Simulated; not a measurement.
# Br2Sr2H2, PBE: a self-consistent calculation at fixed positions

Program: an electronic-structure code (development build), plane waves with its own PAW datasets. The cell is a known structure type with other elements put in, then strained and with its atoms displaced. It was generated, and needn't be a real material.

## Input

Lengths are in Å, energies in eV and positions fractional. Keys for the starting density, mixing and convergence are left out.

```yaml
crystal:
  lattice:
    - [4.201991, -0.14496, 0.038012]
    - [-0.14496, 4.270033, 0.160686]
    - [0.061984, 0.262019, 7.270461]
  atoms:
    - { symbol: Br, position: [0.244507, 0.247887, 0.653999] }
    - { symbol: Br, position: [0.752864, 0.746536, 0.351698] }
    - { symbol: Sr, position: [0.263981, 0.245668, 0.19353] }
    - { symbol: Sr, position: [0.749773, 0.748223, 0.793684] }
    - { symbol: H, position: [0.743355, 0.24115, 0.993658] }
    - { symbol: H, position: [0.266757, 0.753326, 0.008578] }
kpoints:
  mp_grid: { grid: [4, 4, 3], shift: [0.0, 0.0, 0.5] }
magnetization:
  spin_polarized: false
scf:
  occupations: { method: fermi_dirac }
  lower_state_search: "off"
hamiltonian:
  pseudopotentials: { kind: paw }
  xc: pbe
basis:
  ecutwfc: 420
```

## Result

- Free energy: -12694.7038 eV per cell, -2115.7840 eV per atom (its zero depends on the PAW datasets)
- Energy extrapolated to zero smearing: -12694.7038 eV per cell
- Valence electrons: 36
- k-points at the start of the run: 26
- Spin: not polarised

Electrons near each atom are the smooth valence density's integral over a sphere (radii in Å: Br 1.40, Sr 1.40, H 0.66). The spheres may overlap, only waves up to 11 Å⁻¹ are summed, and the values aren't ionic charges.

| Atom | Electrons |
|---|---|
| Br 1 | 6.15 |
| Br 2 | 6.14 |
| Sr 3 | 8.00 |
| Sr 4 | 8.01 |
| H 5 | 0.64 |
| H 6 | 0.64 |

Long-wave Fourier components of the smooth valence density, as the integral over the cell of the density times exp(-iG·r), in electrons:

| h k l | d, Å | Re | Im |
|---|---|---|---|
| 0 0 1 | 7.254 | 0.21 | 0.32 |
| 0 1 0 | 4.254 | 0.15 | 0.01 |
| 1 0 0 | 4.194 | -0.47 | 0.04 |
| 0 1 1 | 3.795 | -4.24 | -0.67 |
| 1 0 1 | 3.665 | -4.91 | -0.02 |
| 0 0 2 | 3.627 | -9.70 | -0.67 |
| 1 0 -1 | 3.598 | 4.00 | -1.05 |
| 0 1 -1 | 3.556 | 4.36 | -0.44 |
| 1 -1 0 | 3.096 | 14.0 | -0.57 |
| 1 1 0 | 2.888 | -12.6 | 0.05 |
| 1 -1 -1 | 2.888 | -1.46 | -0.29 |
| 0 1 2 | 2.868 | -10.0 | -0.42 |
| 1 -1 1 | 2.809 | -2.42 | 0.13 |
| 1 0 2 | 2.773 | -9.58 | -0.03 |

This state isn't known to be the ground state.
